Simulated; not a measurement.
# Cd2Sb4S6Br4, a composed functional: a self-consistent calculation at fixed positions

Program: an electronic-structure code (development build), plane waves with its own PAW datasets. The cell is a known structure type with other elements put in, then strained and with its atoms displaced. It was generated, and needn't be a real material.

## Input

Lengths are in Å, energies in eV and positions fractional. Keys for the starting density, mixing and convergence are left out.

```yaml
crystal:
  lattice:
    - [0.081262, 3.898271, 0.136663]
    - [10.064252, -1.737222, -0.073793]
    - [-4.389875, 1.495415, -10.16672]
  atoms:
    - { symbol: Cd, position: [0.39243, 0.137807, 0.442391] }
    - { symbol: Cd, position: [0.663556, 0.848292, 0.542893] }
    - { symbol: Sb, position: [0.033786, 0.302333, 0.220555] }
    - { symbol: Sb, position: [0.960804, 0.69739, 0.779638] }
    - { symbol: Sb, position: [0.705262, 0.317866, 0.913433] }
    - { symbol: Sb, position: [0.286965, 0.670313, 0.089787] }
    - { symbol: S, position: [0.34037, 0.505718, 0.856774] }
    - { symbol: S, position: [0.661, 0.479655, 0.133184] }
    - { symbol: S, position: [0.065188, 0.172741, 0.97164] }
    - { symbol: S, position: [0.887841, 0.81644, 0.012657] }
    - { symbol: S, position: [0.479805, 0.141649, 0.209165] }
    - { symbol: S, position: [0.538811, 0.864022, 0.786832] }
    - { symbol: Br, position: [0.235889, 0.066493, 0.641425] }
    - { symbol: Br, position: [0.817448, 0.929454, 0.35374] }
    - { symbol: Br, position: [0.865147, 0.334301, 0.543904] }
    - { symbol: Br, position: [0.107986, 0.669355, 0.449936] }
kpoints:
  mp_grid: { grid: [5, 2, 2], shift: [0.5, 0.0, 0.5] }
magnetization:
  spin_polarized: false
scf:
  occupations: { method: fermi_dirac, width: 0.1134 }
  lower_state_search: "off"
hamiltonian:
  pseudopotentials: { kind: paw }
  xc:
    exchange: { pbe: { weight: 1.0, kappa: 1.219, mu: 0.1641 } }
    correlation: { pbe: { weight: 1.0, beta: 0.0615 } }
basis:
  ecutwfc: 420
```

## Result

- Free energy: -58585.8531 eV per cell, -3661.6158 eV per atom (its zero depends on the PAW datasets)
- Energy extrapolated to zero smearing: -58585.8520 eV per cell
- Valence electrons: 164
- k-points at the start of the run: 10
- Spin: not polarised

Electrons near each atom are the smooth valence density's integral over a sphere (radii in Å: Cd 1.40, Sb 1.40, S 1.32, Br 1.40). The spheres may overlap, only waves up to 11 Å⁻¹ are summed, and the values aren't ionic charges.

| Atom | Electrons |
|---|---|
| Cd 1 | 18.78 |
| Cd 2 | 18.79 |
| Sb 3 | 12.98 |
| Sb 4 | 13.02 |
| Sb 5 | 13.03 |
| Sb 6 | 12.88 |
| S 7 | 5.25 |
| S 8 | 5.35 |
| S 9 | 5.28 |
| S 10 | 5.28 |
| S 11 | 5.33 |
| S 12 | 5.28 |
| Br 13 | 6.15 |
| Br 14 | 6.18 |
| Br 15 | 6.13 |
| Br 16 | 6.16 |

Long-wave Fourier components of the smooth valence density, as the integral over the cell of the density times exp(-iG·r), in electrons:

| h k l | d, Å | Re | Im |
|---|---|---|---|
| 0 0 1 | 10.219 | -6.65 | -1.42 |
| 0 1 0 | 9.275 | 8.04 | 0.29 |
| 0 1 -1 | 8.819 | -13.7 | -1.51 |
| 0 1 1 | 5.818 | -53.3 | -2.63 |
| 0 1 -2 | 5.485 | -2.59 | -1.54 |
| 0 0 2 | 5.109 | 21.3 | 3.18 |
| 0 2 -1 | 5.039 | 1.97 | -0.13 |
| 0 2 0 | 4.638 | -37.0 | -0.98 |
| 0 2 -2 | 4.410 | -10.6 | 1.44 |
| 0 1 2 | 3.874 | 27.3 | 4.40 |
| 1 0 0 | 3.855 | -1.93 | 5.29 |
| 1 -1 1 | 3.742 | 3.37 | 4.60 |
| 1 -1 0 | 3.726 | -8.99 | -2.10 |
| 0 2 1 | 3.707 | -13.4 | -1.02 |

This state isn't known to be the ground state.
